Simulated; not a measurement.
# P8Zn4, LDA: a self-consistent calculation at fixed positions

Program: an electronic-structure code (development build), plane waves with its own PAW datasets. The cell is a known structure type with other elements put in, at an estimated volume, with no exact symmetry. It was generated, and needn't be a real material.

## Input

Lengths are in Å, energies in eV and positions fractional. Keys for the starting density, mixing and convergence are left out.

```yaml
crystal:
  lattice:
    - [9.50994914, 0.00038312, 0.02128932]
    - [0.00020971, 5.19293971, 0.00972316]
    - [0.01111953, 0.0092977, 4.97958874]
  atoms:
    - { symbol: P, position: [0.992097, 0.271786, 0.926606] }
    - { symbol: P, position: [0.009401, 0.721487, 0.439733] }
    - { symbol: P, position: [0.501463, 0.760707, 0.432284] }
    - { symbol: P, position: [0.489223, 0.233865, 0.938214] }
    - { symbol: P, position: [0.114932, 0.440093, 0.586781] }
    - { symbol: P, position: [0.877508, 0.548257, 0.08935] }
    - { symbol: P, position: [0.380822, 0.944313, 0.076317] }
    - { symbol: P, position: [0.624911, 0.04757, 0.582751] }
    - { symbol: Zn, position: [0.152686, 0.1078, 0.255188] }
    - { symbol: Zn, position: [0.847946, 0.88116, 0.761705] }
    - { symbol: Zn, position: [0.344741, 0.596589, 0.760241] }
    - { symbol: Zn, position: [0.654516, 0.397684, 0.265976] }
kpoints:
  mp_grid: { grid: [2, 4, 4], shift: [0.0, 0.5, 0.5] }
magnetization:
  spin_polarized: false
scf:
  occupations: { method: fermi_dirac }
  lower_state_search: "off"
hamiltonian:
  pseudopotentials: { kind: paw }
  xc: lda
basis:
  ecutwfc: 420
```

## Result

- Free energy: -18793.4075 eV per cell, -1566.1173 eV per atom (its zero depends on the PAW datasets)
- Energy extrapolated to zero smearing: -18793.4070 eV per cell
- Valence electrons: 88
- k-points at the start of the run: 16
- Spin: not polarised

Electrons near each atom are the smooth valence density's integral over a sphere (radii in Å: P 1.39, Zn 1.40). The spheres may overlap, only waves up to 11 Å⁻¹ are summed, and the values aren't ionic charges.

| Atom | Electrons |
|---|---|
| P 1 | 4.97 |
| P 2 | 4.99 |
| P 3 | 4.84 |
| P 4 | 4.91 |
| P 5 | 5.06 |
| P 6 | 4.92 |
| P 7 | 4.94 |
| P 8 | 4.77 |
| Zn 9 | 11.31 |
| Zn 10 | 11.37 |
| Zn 11 | 11.37 |
| Zn 12 | 11.36 |

Long-wave Fourier components of the smooth valence density, as its integral over the cell times exp(-iG·r), in electrons:

| h k l | d, Å | Re | Im |
|---|---|---|---|
| 1 0 0 | 9.510 | 0.43 | -0.08 |
| 0 1 0 | 5.193 | -1.60 | 0.15 |
| 0 0 1 | 4.979 | 0.03 | 0.22 |
| 2 0 0 | 4.755 | -0.36 | 0.33 |
| 1 1 0 | 4.558 | 6.70 | -0.08 |
| 1 -1 0 | 4.558 | 8.58 | -0.41 |
| 1 0 1 | 4.420 | 0.34 | -0.22 |
| 1 0 -1 | 4.403 | -0.18 | -0.95 |
| 0 1 1 | 3.601 | -16.7 | -5.04 |
| 0 1 -1 | 3.587 | 18.1 | -4.11 |
| 2 1 0 | 3.507 | -23.0 | -0.66 |
| 2 -1 0 | 3.507 | 23.5 | -0.48 |
| 2 0 1 | 3.447 | -29.8 | 11.1 |
| 2 0 -1 | 3.431 | 29.6 | 10.8 |

This state isn't known to be the ground state.
